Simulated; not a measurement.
# Li2Er2O4, PBE: a self-consistent calculation at fixed positions

Program: an electronic-structure code (development build), plane waves with its own PAW datasets. The cell is a known structure type with other elements put in, at an estimated volume. It was generated, and needn't be a real material.

## Input

Lengths are in Å, energies in eV and positions fractional. Keys for the starting density, mixing and convergence are left out.

```yaml
crystal:
  lattice:
    - [3.05084161, -1.76140267, 5.22606358]
    - [-1.52542031, 2.64210945, 0.0]
    - [3.05084161, 1.76140267, -5.22606358]
  atoms:
    - { symbol: Li, position: [0.0, 0.0, 0.5] }
    - { symbol: Li, position: [0.5, 0.0, 0.0] }
    - { symbol: Er, position: [0.0, 0.0, 0.0] }
    - { symbol: Er, position: [0.5, 0.0, 0.5] }
    - { symbol: O, position: [0.024, 0.524, 0.238] }
    - { symbol: O, position: [0.524, 0.524, 0.738] }
    - { symbol: O, position: [0.476, 0.476, 0.262] }
    - { symbol: O, position: [0.976, 0.476, 0.762] }
kpoints:
  mp_grid: { grid: [4, 7, 4], shift: [0.0, 0.0, 0.0] }
magnetization:
  spin_polarized: true
scf:
  occupations: { method: methfessel_paxton, width: 0.2149 }
hamiltonian:
  pseudopotentials: { kind: paw }
  xc: pbe
basis:
  ecutwfc: 420
```

## Result

- Free energy: -26862.2495 eV per cell, -3357.7812 eV per atom (its zero depends on the PAW datasets)
- Energy extrapolated to zero smearing: -26862.2539 eV per cell
- Valence electrons: 74
- k-points at the start of the run: 58 (the crystal's symmetry wasn't imposed)
- Spin: collinear
- Total spin moment of the cell: about 6.0 μB

Electrons near each atom are the smooth valence density's integral over a sphere (radii in Å: Li 1.40, Er 1.40, O 0.95). The spheres may overlap, only waves up to 11 Å⁻¹ are summed, and the values aren't ionic charges. The spin moments are the program's own, from other spheres that don't overlap.

| Atom | Electrons | Spin moment, μB |
|---|---|---|
| Li 1 | 2.80 | 0.00 |
| Li 2 | 2.80 | 0.00 |
| Er 3 | 20.92 | 2.85 |
| Er 4 | 20.92 | 2.85 |
| O 5 | 5.84 | 0.05 |
| O 6 | 5.84 | 0.05 |
| O 7 | 5.84 | 0.05 |
| O 8 | 5.84 | 0.05 |

Long-wave Fourier components of the smooth valence density, as its integral over the cell times exp(-iG·r), in electrons:

| h k l | d, Å | Re | Im |
|---|---|---|---|
| 1 0 -1 | 5.226 | 37.5 | 0.00 |
| 2 0 -2 | 2.613 | 14.9 | 0.00 |
| 1 -1 -1 | 2.605 | 21.5 | 0.00 |
| 1 0 1 | 2.605 | 21.5 | 0.00 |
| 1 -1 1 | 2.605 | 21.5 | 0.00 |
| 0 1 0 | 2.504 | 13.0 | 0.00 |
| 0 0 2 | 2.504 | 13.0 | 0.00 |
| 2 -1 0 | 2.504 | 13.0 | 0.00 |
| 2 -1 -2 | 2.191 | 38.8 | 0.00 |
| 2 0 0 | 2.191 | 38.8 | 0.00 |
| 0 1 -2 | 2.191 | 38.8 | 0.00 |
| 1 1 -1 | 2.021 | 12.9 | 0.00 |
| 1 0 -3 | 2.021 | 12.9 | 0.00 |
| 3 -1 -1 | 2.021 | 12.9 | 0.00 |

This state isn't known to be the ground state. An open f shell has many self-consistent states, and a run often ends in a higher one.
